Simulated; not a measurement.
# N8, PBE: a self-consistent calculation at fixed positions

Program: an electronic-structure code (development build), plane waves with its own PAW datasets. The cell is strained, with displaced atoms. It was generated, and needn't be a real material.

## Input

Lengths are in Å, energies in eV and positions fractional. Keys for the starting density, mixing and convergence are left out.

```yaml
crystal:
  lattice:
    - [5.43323995, 0.03843529, -0.10701108]
    - [0.03843529, 5.51510065, 0.00103687]
    - [-0.10701108, 0.00103687, 5.36918614]
  atoms:
    - { symbol: "N", position: [0.06892049, 0.04726272, 0.04283942] }
    - { symbol: "N", position: [0.44045277, 0.95549977, 0.57044202] }
    - { symbol: "N", position: [0.52360516, 0.45910602, 0.93021915] }
    - { symbol: "N", position: [0.94720556, 0.56341134, 0.43414494] }
    - { symbol: "N", position: [0.95327796, 0.96066492, 0.94407041] }
    - { symbol: "N", position: [0.55263331, 0.06808615, 0.4601608] }
    - { symbol: "N", position: [0.44095476, 0.56946068, 0.06920741] }
    - { symbol: "N", position: [0.04923219, 0.45648504, 0.54981887] }
kpoints:
  mp_grid: { grid: [4, 3, 4], shift: [0.0, 0.0, 0.5] }
magnetization:
  spin_polarized: false
scf:
  occupations: { method: fermi_dirac, width: 0.034 }
  lower_state_search: "off"
hamiltonian:
  pseudopotentials: { kind: paw }
  xc: pbe
total_charge: 2
basis:
  ecutwfc: 420
```

## Result

- Free energy: -3056.9580 eV per cell, -382.1197 eV per atom (its zero depends on the PAW datasets)
- Energy extrapolated to zero smearing: -3056.9174 eV per cell
- Valence electrons: 38
- k-points at the start of the run: 24
- Spin: not polarised

Electrons near each atom are the smooth valence density's integral over a sphere (radii in Å: N 1.02). The spheres may overlap, only waves up to 11 Å⁻¹ are summed, and the values aren't ionic charges.

| Atom | Electrons |
|---|---|
| N 1 | 6.04 |
| N 2 | 5.48 |
| N 3 | 5.47 |
| N 4 | 5.77 |
| N 5 | 6.04 |
| N 6 | 5.47 |
| N 7 | 5.47 |
| N 8 | 5.77 |

Long-wave Fourier components of the smooth valence density, as its integral over the cell times exp(-iG·r), in electrons:

| h k l | d, Å | Re | Im |
|---|---|---|---|
| 0 1 0 | 5.515 | 0.19 | 0.42 |
| 1 0 0 | 5.430 | -0.10 | -1.54 |
| 0 0 1 | 5.366 | -0.09 | 0.70 |
| 1 1 0 | 3.897 | 0.27 | 0.27 |
| 1 0 -1 | 3.895 | -0.02 | -0.49 |
| 0 1 1 | 3.847 | 1.16 | 1.71 |
| 0 1 -1 | 3.844 | 0.11 | -0.58 |
| 1 -1 0 | 3.842 | 0.18 | -0.26 |
| 1 0 1 | 3.743 | 0.21 | -1.85 |
| 1 1 -1 | 3.196 | 21.9 | -1.22 |
| 1 -1 -1 | 3.167 | 22.1 | 1.42 |
| 1 1 1 | 3.112 | 21.5 | -0.97 |
| 1 -1 1 | 3.083 | 21.6 | 1.67 |
| 0 2 0 | 2.757 | 18.5 | -2.29 |

This state isn't known to be the ground state.
